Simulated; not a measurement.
# As2F6Pb, a composed functional: a self-consistent calculation at fixed positions

Program: an electronic-structure code (development build), plane waves with its own PAW datasets. The cell is a known structure type with other elements put in, at an estimated volume. It was generated, and needn't be a real material.

## Input

Lengths are in Å, energies in eV and positions fractional. Keys for the starting density, mixing and convergence are left out.

```yaml
crystal:
  lattice:
    - [2.741699, 4.74876, 0.0]
    - [-2.741699, 4.74876, 0.0]
    - [0.0, 0.0, 5.563093]
  atoms:
    - { symbol: As, position: [0.6667, 0.6666, 0.5] }
    - { symbol: F, position: [0.38, 0.62, 0.29] }
    - { symbol: F, position: [0.0, 0.38, 0.29] }
    - { symbol: F, position: [0.62, 0.0, 0.29] }
    - { symbol: F, position: [0.0, 0.62, 0.71] }
    - { symbol: F, position: [0.62, 0.38, 0.71] }
    - { symbol: F, position: [0.38, 0.0, 0.71] }
    - { symbol: Pb, position: [0.0, 0.0, 0.0] }
    - { symbol: As, position: [0.3333, 0.3334, 0.5] }
kpoints:
  mp_grid: { grid: [2, 2, 2], shift: [0, 0, 0] }
magnetization:
  spin_polarized: false
scf:
  occupations: { method: fermi_dirac }
hamiltonian:
  pseudopotentials: { kind: paw }
  xc: { preset: r2scan0, exx: 0.187 }
basis:
  ecutwfc: 500
```

## Result

The hybrid ran on the mesh above. Its free energy and density were then corrected to a 4×4×3 mesh, by adding the change that an r2SCAN run showed between the two meshes.

- Free energy: -26496.9925 eV per cell, -2944.1103 eV per atom (its zero depends on the PAW datasets)
- Valence electrons: 86
- k-points at the start of the run: 6
- Spin: not polarised

Electrons near each atom are the smooth valence density's integral over a sphere (radii in Å: As 1.40, F 0.96, Pb 1.40). The spheres may overlap, only waves up to 11 Å⁻¹ are summed, and the values aren't ionic charges.

| Atom | Electrons |
|---|---|
| As 1 | 14.02 |
| F 2 | 6.74 |
| F 3 | 6.74 |
| F 4 | 6.74 |
| F 5 | 6.74 |
| F 6 | 6.74 |
| F 7 | 6.74 |
| Pb 8 | 11.76 |
| As 9 | 14.02 |

Long-wave Fourier components of the smooth valence density, as its integral over the cell times exp(-iG·r), in electrons:

| h k l | d, Å | Re | Im |
|---|---|---|---|
| 0 0 1 | 5.563 | -24.1 | 0.00 |
| 0 1 0 | 4.749 | -7.77 | 0.00 |
| 1 1 0 | 4.749 | -7.76 | 0.00 |
| 1 0 0 | 4.749 | -7.76 | 0.00 |
| 0 1 1 | 3.612 | 21.0 | 0.00 |
| 0 1 -1 | 3.612 | 21.0 | 0.00 |
| 1 1 1 | 3.612 | 21.0 | 0.00 |
| 1 1 -1 | 3.612 | 21.0 | 0.00 |
| 1 0 1 | 3.612 | 21.0 | 0.00 |
| 1 0 -1 | 3.612 | 21.0 | 0.00 |
| 0 0 2 | 2.781 | -1.98 | 0.00 |
| 1 2 0 | 2.742 | 11.0 | 0.00 |
| 1 -1 0 | 2.742 | 11.0 | 0.00 |
| 2 1 0 | 2.742 | 11.0 | 0.00 |

This state isn't known to be the ground state.
